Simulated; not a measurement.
# Cr2F4, PBE: a self-consistent calculation at fixed positions

Program: an electronic-structure code (development build), plane waves with its own PAW datasets. The cell is a known structure type with other elements put in, at an estimated volume. It was generated, and needn't be a real material.

## Input

Lengths are in Å, energies in eV and positions fractional. Keys for the starting density, mixing and convergence are left out.

```yaml
crystal:
  lattice:
    - [5.03005596, 0.0, 0.0]
    - [0.0, 5.03005596, 0.0]
    - [0.0, 0.0, 3.30651572]
  atoms:
    - { symbol: Cr, position: [0.0, 0.0, 0.0], spin: 4.0 }
    - { symbol: Cr, position: [0.5, 0.5, 0.5], spin: -4.0 }
    - { symbol: F, position: [0.304, 0.304, 0.0] }
    - { symbol: F, position: [0.696, 0.696, 0.0] }
    - { symbol: F, position: [0.804, 0.196, 0.5] }
    - { symbol: F, position: [0.196, 0.804, 0.5] }
kpoints:
  mp_grid: { grid: [4, 4, 5], shift: [0.5, 0.5, 0.5] }
magnetization:
  spin_polarized: true
scf:
  occupations: { method: gaussian, width: 0.0515 }
hamiltonian:
  pseudopotentials: { kind: paw }
  xc: pbe
basis:
  ecutwfc: 420
```

## Result

- Free energy: -9990.7152 eV per cell, -1665.1192 eV per atom (its zero depends on the PAW datasets)
- Energy extrapolated to zero smearing: -9990.7131 eV per cell
- Valence electrons: 56
- k-points at the start of the run: 18
- Spin: collinear
- Total spin moment of the cell: about -8.0 μB

Electrons near each atom are the smooth valence density's integral over a sphere (radii in Å: Cr 1.40, F 0.96). The spheres may overlap, only waves up to 11 Å⁻¹ are summed, and the values aren't ionic charges. The spin moments are the program's own, from other spheres that don't overlap.

| Atom | Electrons | Spin moment, μB |
|---|---|---|
| Cr 1 | 12.98 | -3.32 |
| Cr 2 | 12.98 | -3.32 |
| F 3 | 6.70 | -0.02 |
| F 4 | 6.70 | -0.02 |
| F 5 | 6.70 | -0.02 |
| F 6 | 6.70 | -0.02 |

Long-wave Fourier components of the smooth valence density, as the integral over the cell of the density times exp(-iG·r), in electrons:

| h k l | d, Å | Re | Im |
|---|---|---|---|
| 1 1 0 | 3.557 | 23.0 | 0.00 |
| 1 -1 0 | 3.557 | 23.0 | 0.00 |
| 0 1 1 | 2.763 | 10.8 | 0.00 |
| 0 1 -1 | 2.763 | 10.8 | 0.00 |
| 1 0 1 | 2.763 | 10.8 | 0.00 |
| 1 0 -1 | 2.763 | 10.8 | 0.00 |
| 0 2 0 | 2.515 | 1.42 | 0.00 |
| 2 0 0 | 2.515 | 1.42 | 0.00 |
| 1 1 1 | 2.422 | -17.0 | 0.00 |
| 1 1 -1 | 2.422 | -17.0 | 0.00 |
| 1 -1 1 | 2.422 | 17.0 | 0.00 |
| 1 -1 -1 | 2.422 | 17.0 | 0.00 |
| 1 2 0 | 2.249 | 10.6 | 0.00 |
| 1 -2 0 | 2.249 | -10.6 | 0.00 |

This state isn't known to be the ground state.
